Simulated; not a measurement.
# Se8Lu4Cu4, a composed functional: a self-consistent calculation at fixed positions

Program: an electronic-structure code (development build), plane waves with its own PAW datasets. The cell is a known structure type with other elements put in, at an estimated volume. It was generated, and needn't be a real material.

## Input

Lengths are in Å, energies in eV and positions fractional. Keys for the starting density, mixing and convergence are left out.

```yaml
crystal:
  lattice:
    - [13.822824, 0.0, 0.0]
    - [0.0, 4.110289, 0.0]
    - [0.0, 0.0, 6.560864]
  atoms:
    - { symbol: Se, position: [0.4614, 0.25, 0.7631] }
    - { symbol: Se, position: [0.0386, 0.75, 0.2631] }
    - { symbol: Se, position: [0.9614, 0.25, 0.7369] }
    - { symbol: Se, position: [0.5386, 0.75, 0.2369] }
    - { symbol: Se, position: [0.2904, 0.25, 0.2282] }
    - { symbol: Se, position: [0.2096, 0.75, 0.7282] }
    - { symbol: Se, position: [0.7904, 0.25, 0.2718] }
    - { symbol: Se, position: [0.7096, 0.75, 0.7718] }
    - { symbol: Lu, position: [0.13486, 0.25, 0.49455] }
    - { symbol: Lu, position: [0.36514, 0.75, 0.99455] }
    - { symbol: Lu, position: [0.63486, 0.25, 0.00545] }
    - { symbol: Lu, position: [0.86514, 0.75, 0.50545] }
    - { symbol: Cu, position: [0.4443, 0.25, 0.3944] }
    - { symbol: Cu, position: [0.0557, 0.75, 0.8944] }
    - { symbol: Cu, position: [0.9443, 0.25, 0.1056] }
    - { symbol: Cu, position: [0.5557, 0.75, 0.6056] }
kpoints:
  mp_grid: { grid: [2, 5, 3], shift: [0.5, 0.0, 0.5] }
magnetization:
  spin_polarized: false
scf:
  occupations: { method: fermi_dirac }
  lower_state_search: "off"
hamiltonian:
  pseudopotentials: { kind: paw }
  xc: { exchange: b88, correlation: lda }
basis:
  ecutwfc: 420
```

## Result

- Free energy: -130231.0274 eV per cell, -8139.4392 eV per atom (its zero depends on the PAW datasets)
- Energy extrapolated to zero smearing: -130231.0274 eV per cell
- Valence electrons: 304
- k-points at the start of the run: 6
- Spin: not polarised

Electrons near each atom are the smooth valence density's integral over a sphere (radii in Å: Se 1.40, Lu 1.40, Cu 1.40). The spheres may overlap, only waves up to 11 Å⁻¹ are summed, and the values aren't ionic charges.

| Atom | Electrons |
|---|---|
| Se 1 | 15.26 |
| Se 2 | 15.26 |
| Se 3 | 15.26 |
| Se 4 | 15.26 |
| Se 5 | 15.26 |
| Se 6 | 15.26 |
| Se 7 | 15.26 |
| Se 8 | 15.26 |
| Lu 9 | 22.80 |
| Lu 10 | 22.80 |
| Lu 11 | 22.80 |
| Lu 12 | 22.80 |
| Cu 13 | 18.50 |
| Cu 14 | 18.50 |
| Cu 15 | 18.50 |
| Cu 16 | 18.50 |

Long-wave Fourier components of the smooth valence density, as its integral over the cell times exp(-iG·r), in electrons:

| h k l | d, Å | Re | Im |
|---|---|---|---|
| 2 0 0 | 6.911 | 44.0 | 0.00 |
| 1 0 1 | 5.927 | -13.0 | 0.00 |
| 1 0 -1 | 5.927 | -13.0 | 0.00 |
| 2 0 1 | 4.758 | 25.0 | 0.00 |
| 2 0 -1 | 4.758 | -25.0 | 0.00 |
| 3 0 1 | 3.771 | 89.8 | 0.00 |
| 3 0 -1 | 3.771 | 89.8 | 0.00 |
| 2 1 0 | 3.533 | 12.1 | 0.00 |
| 2 -1 0 | 3.533 | -12.1 | 0.00 |
| 0 1 1 | 3.483 | -40.4 | 0.00 |
| 0 1 -1 | 3.483 | 40.4 | 0.00 |
| 4 0 0 | 3.456 | -9.09 | 0.00 |
| 1 1 1 | 3.378 | 64.1 | 0.00 |
| 1 1 -1 | 3.378 | 64.1 | 0.00 |

This state isn't known to be the ground state.
